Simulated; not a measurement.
# ZnGa8Ru2, a composed functional: a self-consistent calculation at fixed positions

Program: an electronic-structure code (development build), plane waves with its own PAW datasets. The cell is disordered. It was generated, and needn't be a real material.

## Input

Lengths are in Å, energies in eV and positions fractional. Keys for the starting density, mixing and convergence are left out.

```yaml
crystal:
  lattice:
    - [5.093965, 0.329861, -0.318117]
    - [-1.345712, 5.44259, -1.359026]
    - [0.21215, 0.21277, 6.493922]
  atoms:
    - { symbol: Zn, position: [0.752798, 0.637556, 0.514964] }
    - { symbol: Ga, position: [0.929308, 0.645581, 0.919865] }
    - { symbol: Ga, position: [0.465509, 0.926788, 0.425155] }
    - { symbol: Ga, position: [0.991474, 0.902261, 0.291564] }
    - { symbol: Ga, position: [0.501281, 0.090212, 0.817911] }
    - { symbol: Ga, position: [0.365435, 0.643306, 0.749209] }
    - { symbol: Ga, position: [0.507704, 0.598314, 0.108901] }
    - { symbol: Ru, position: [0.716321, 0.23415, 0.20973] }
    - { symbol: Ru, position: [0.246826, 0.360291, 0.370157] }
    - { symbol: Ga, position: [0.859803, 0.261929, 0.615463] }
    - { symbol: Ga, position: [0.112348, 0.272063, 0.956077] }
kpoints:
  mp_grid: { grid: [4, 3, 3], shift: [0.5, 0.5, 0.5] }
magnetization:
  spin_polarized: false
scf:
  occupations: { method: fermi_dirac }
  lower_state_search: "off"
hamiltonian:
  pseudopotentials: { kind: paw }
  xc:
    exchange: { pbe: { weight: 1.0, kappa: 1.04, mu: 0.2504 } }
    correlation: lyp
basis:
  ecutwfc: 420
```

## Result

- Free energy: -45537.1513 eV per cell, -4139.7410 eV per atom (its zero depends on the PAW datasets)
- Energy extrapolated to zero smearing: -45537.0361 eV per cell
- Valence electrons: 148
- k-points at the start of the run: 18
- Spin: not polarised

Electrons near each atom are the smooth valence density's integral over a sphere (radii in Å: Zn 1.40, Ga 1.40, Ru 1.40). The spheres may overlap, only waves up to 11 Å⁻¹ are summed, and the values aren't ionic charges.

| Atom | Electrons |
|---|---|
| Zn 1 | 11.47 |
| Ga 2 | 12.22 |
| Ga 3 | 12.26 |
| Ga 4 | 12.18 |
| Ga 5 | 12.26 |
| Ga 6 | 12.23 |
| Ga 7 | 12.31 |
| Ru 8 | 15.16 |
| Ru 9 | 15.10 |
| Ga 10 | 12.31 |
| Ga 11 | 12.25 |

Long-wave Fourier components of the smooth valence density, as its integral over the cell times exp(-iG·r), in electrons:

| h k l | d, Å | Re | Im |
|---|---|---|---|
| 0 0 1 | 6.340 | -3.80 | -8.03 |
| 0 1 0 | 5.559 | -10.9 | -8.65 |
| 1 0 0 | 5.041 | -6.13 | 6.71 |
| 0 1 -1 | 4.725 | -2.97 | 3.58 |
| 1 -1 0 | 4.088 | -3.93 | 12.1 |
| 1 0 -1 | 4.073 | 0.31 | -2.83 |
| 1 0 1 | 3.830 | 7.45 | -6.63 |
| 0 1 1 | 3.788 | -12.2 | -7.85 |
| 1 -1 1 | 3.623 | 0.98 | -21.0 |
| 1 1 0 | 3.459 | -4.86 | -5.82 |
| 1 1 -1 | 3.295 | -4.91 | 18.1 |
| 1 -1 -1 | 3.276 | 5.74 | 14.9 |
| 0 0 2 | 3.170 | -3.14 | 17.1 |
| 0 1 -2 | 3.057 | -9.24 | -7.75 |

This state isn't known to be the ground state.
